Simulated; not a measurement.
# Cu2FeSnS4, r2SCAN: a self-consistent calculation at fixed positions

Program: an electronic-structure code (development build), plane waves with its own PAW datasets. The cell matches entry 9004745 of the Crystallography Open Database, at 1.017 times its volume per atom.

## Input

Lengths are in Å, energies in eV and positions fractional. Keys for the starting density, mixing and convergence are left out.

```yaml
crystal:
  lattice:
    - [-2.73970467, 2.73970467, 5.39243459]
    - [2.73970467, -2.73970467, 5.39243459]
    - [2.73970467, 2.73970467, -5.39243459]
  atoms:
    - { symbol: Cu, position: [0.75, 0.25, 0.5] }
    - { symbol: Cu, position: [0.25, 0.75, 0.5] }
    - { symbol: Fe, position: [0.0, 0.0, 0.0] }
    - { symbol: Sn, position: [0.5, 0.5, 0.0] }
    - { symbol: S, position: [0.62593, 0.62593, 0.51162] }
    - { symbol: S, position: [0.37407, 0.88569, 0.0] }
    - { symbol: S, position: [0.11431, 0.11431, 0.48838] }
    - { symbol: S, position: [0.88569, 0.37407, 0.0] }
kpoints:
  mp_grid: { grid: [4, 4, 5], shift: [0.0, 0.0, 0.0] }
magnetization:
  spin_polarized: true
scf:
  occupations: { method: fermi_dirac }
hamiltonian:
  pseudopotentials: { kind: paw }
  xc: r2scan
total_charge: 1
basis:
  ecutwfc: 500
```

## Result

- Free energy: -27421.9722 eV per cell, -3427.7465 eV per atom (its zero depends on the PAW datasets)
- Energy extrapolated to zero smearing: -27421.9209 eV per cell
- Valence electrons: 91
- k-points at the start of the run: 27
- Spin: collinear
- Total spin moment of the cell: about 4.5 μB

Electrons near each atom are the smooth valence density's integral over a sphere (radii in Å: Cu 1.40, Fe 1.40, Sn 1.40, S 1.32). The spheres may overlap, only waves up to 11 Å⁻¹ are summed, and the values aren't ionic charges. The spin moments are the program's own, from other spheres that don't overlap.

| Atom | Electrons | Spin moment, μB |
|---|---|---|
| Cu 1 | 18.60 | 0.06 |
| Cu 2 | 18.60 | 0.06 |
| Fe 3 | 15.22 | 3.59 |
| Sn 4 | 12.27 | 0.01 |
| S 5 | 5.41 | 0.08 |
| S 6 | 5.41 | 0.08 |
| S 7 | 5.41 | 0.08 |
| S 8 | 5.41 | 0.08 |

Long-wave Fourier components of the smooth valence density, as its integral over the cell times exp(-iG·r), in electrons:

| h k l | d, Å | Re | Im |
|---|---|---|---|
| 1 1 -1 | 5.392 | -10.3 | 0.00 |
| 0 1 0 | 4.885 | 3.24 | 0.00 |
| 0 1 -1 | 4.885 | 3.24 | 0.00 |
| 1 0 0 | 4.885 | 3.24 | 0.00 |
| 1 0 -1 | 4.885 | 3.24 | 0.00 |
| 0 0 1 | 3.874 | -9.75 | 0.00 |
| 1 -1 0 | 3.874 | -9.75 | 0.00 |
| 0 2 -1 | 3.147 | 49.6 | 11.3 |
| 1 1 0 | 3.147 | 49.6 | -11.3 |
| 1 1 -2 | 3.147 | 49.6 | -11.3 |
| 2 0 -1 | 3.147 | 49.6 | 11.3 |
| 1 2 -2 | 3.006 | 2.92 | 0.00 |
| 1 2 -1 | 3.006 | 2.92 | 0.00 |
| 2 1 -2 | 3.006 | 2.92 | 0.00 |

This state isn't known to be the ground state.
